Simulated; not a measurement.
# Ag2Hg2As2S6Zn, r2SCAN: a self-consistent calculation at fixed positions

Program: an electronic-structure code (development build), plane waves with its own PAW datasets. The cell is a crystal's, with a point defect. It was generated, and needn't be a real material.

## Input

Lengths are in Å, energies in eV and positions fractional. Keys for the starting density, mixing and convergence are left out.

```yaml
crystal:
  lattice:
    - [-7.859532, 0.003699, 0.003966]
    - [-1.434265, -5.741202, 3.050294]
    - [-1.439663, 5.743942, 3.052901]
  atoms:
    - { symbol: Ag, position: [0.762408, 0.973151, 0.015557] }
    - { symbol: Ag, position: [0.253753, 2.1e-05, 0.997199] }
    - { symbol: Hg, position: [0.249317, 0.680689, 0.31848] }
    - { symbol: Hg, position: [0.686851, 0.349651, 0.727715] }
    - { symbol: As, position: [0.717304, 0.689907, 0.394723] }
    - { symbol: As, position: [0.201598, 0.357507, 0.656719] }
    - { symbol: S, position: [0.551781, 0.418897, 0.421386] }
    - { symbol: S, position: [0.100612, 0.448409, 0.435637] }
    - { symbol: S, position: [0.010806, 0.203458, 0.784248] }
    - { symbol: S, position: [0.51811, 0.750814, 0.192729] }
    - { symbol: S, position: [0.549049, 0.025494, 0.777791] }
    - { symbol: S, position: [0.064431, 0.76647, 0.010307] }
    - { symbol: Zn, position: [0.35407, 0.522488, 0.874446] }
kpoints:
  mp_grid: { grid: [3, 4, 4], shift: [0.5, 0.0, 0.0] }
magnetization:
  spin_polarized: false
scf:
  occupations: { method: fermi_dirac }
  lower_state_search: "off"
hamiltonian:
  pseudopotentials: { kind: paw }
  xc: r2scan
basis:
  ecutwfc: 500
```

## Result

- Free energy: -61350.9037 eV per cell, -4719.3003 eV per atom (its zero depends on the PAW datasets)
- Energy extrapolated to zero smearing: -61350.8401 eV per cell
- Valence electrons: 156
- k-points at the start of the run: 26
- Spin: not polarised

Electrons near each atom are the smooth valence density's integral over a sphere (radii in Å: Ag 1.40, Hg 1.40, As 1.40, S 1.32, Zn 1.40). The spheres may overlap, only waves up to 11 Å⁻¹ are summed, and the values aren't ionic charges.

| Atom | Electrons |
|---|---|
| Ag 1 | 17.97 |
| Ag 2 | 18.05 |
| Hg 3 | 18.76 |
| Hg 4 | 18.63 |
| As 5 | 13.97 |
| As 6 | 14.63 |
| S 7 | 5.24 |
| S 8 | 5.53 |
| S 9 | 5.29 |
| S 10 | 5.42 |
| S 11 | 5.40 |
| S 12 | 5.56 |
| Zn 13 | 12.06 |

Long-wave Fourier components of the smooth valence density, as its integral over the cell times exp(-iG·r), in electrons:

| h k l | d, Å | Re | Im |
|---|---|---|---|
| 1 0 0 | 7.109 | -12.3 | -11.5 |
| 0 1 -1 | 5.743 | -3.56 | 10.5 |
| 0 0 1 | 5.389 | 13.3 | 10.8 |
| 0 1 0 | 5.388 | -9.57 | 8.09 |
| 1 0 1 | 5.381 | -5.66 | -6.07 |
| 1 1 0 | 5.377 | 13.5 | 7.53 |
| 1 -1 1 | 4.469 | 3.58 | 1.90 |
| 1 1 -1 | 4.466 | 12.6 | 3.64 |
| 1 -1 0 | 3.679 | 1.82 | 12.8 |
| 1 0 -1 | 3.679 | 4.53 | -2.09 |
| 2 0 1 | 3.671 | -2.37 | 21.6 |
| 2 1 0 | 3.668 | -13.9 | -1.43 |
| 2 0 0 | 3.554 | -58.0 | -19.8 |
| 1 1 1 | 3.373 | 7.71 | 6.34 |

This state isn't known to be the ground state.
